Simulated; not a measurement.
# Zr2Cu, PBE: a self-consistent calculation at fixed positions

Program: an electronic-structure code (development build), plane waves with its own PAW datasets. The cell is a known structure type with other elements put in, at an estimated volume. It was generated, and needn't be a real material.

## Input

Lengths are in Å, energies in eV and positions fractional. Keys for the starting density, mixing and convergence are left out.

```yaml
crystal:
  lattice:
    - [0.0, 3.079687, 0.0]
    - [3.079687, 0.0, 0.0]
    - [1.539844, 1.539844, -5.40891]
  atoms:
    - { symbol: Zr, position: [0.34, 0.34, 0.32] }
    - { symbol: Zr, position: [0.66, 0.66, 0.68] }
    - { symbol: Cu, position: [0.0, 0.0, 0.0] }
kpoints:
  mp_grid: { grid: [6, 6, 4], shift: [0.0, 0.0, 0.5] }
magnetization:
  spin_polarized: false
scf:
  occupations: { method: fermi_dirac, width: 0.0185 }
  lower_state_search: "off"
hamiltonian:
  pseudopotentials: { kind: paw }
  xc: pbe
basis:
  ecutwfc: 420
```

## Result

- Free energy: -14992.8071 eV per cell, -4997.6024 eV per atom (its zero depends on the PAW datasets)
- Energy extrapolated to zero smearing: -14992.8061 eV per cell
- Valence electrons: 43
- k-points at the start of the run: 42
- Spin: not polarised

Electrons near each atom are the smooth valence density's integral over a sphere (radii in Å: Zr 1.40, Cu 1.40). The spheres may overlap, only waves up to 11 Å⁻¹ are summed, and the values aren't ionic charges.

| Atom | Electrons |
|---|---|
| Zr 1 | 10.28 |
| Zr 2 | 10.28 |
| Cu 3 | 18.80 |

Long-wave Fourier components of the smooth valence density, as its integral over the cell times exp(-iG·r), in electrons:

| h k l | d, Å | Re | Im |
|---|---|---|---|
| 0 0 1 | 5.409 | 9.26 | 0.00 |
| 0 1 0 | 2.962 | 8.24 | 0.00 |
| 0 1 1 | 2.962 | 8.24 | 0.00 |
| 1 0 0 | 2.962 | 8.24 | 0.00 |
| 1 0 1 | 2.962 | 8.24 | 0.00 |
| 0 0 2 | 2.704 | 7.29 | 0.00 |
| 0 1 2 | 2.342 | 21.0 | 0.00 |
| 0 1 -1 | 2.342 | 21.0 | 0.00 |
| 1 0 2 | 2.342 | 21.0 | 0.00 |
| 1 0 -1 | 2.342 | 21.0 | 0.00 |
| 1 1 1 | 2.178 | 19.5 | 0.00 |
| 1 -1 0 | 2.178 | 19.5 | 0.00 |
| 1 1 0 | 2.020 | 8.71 | 0.00 |
| 1 -1 1 | 2.020 | 8.70 | 0.00 |

This state isn't known to be the ground state.
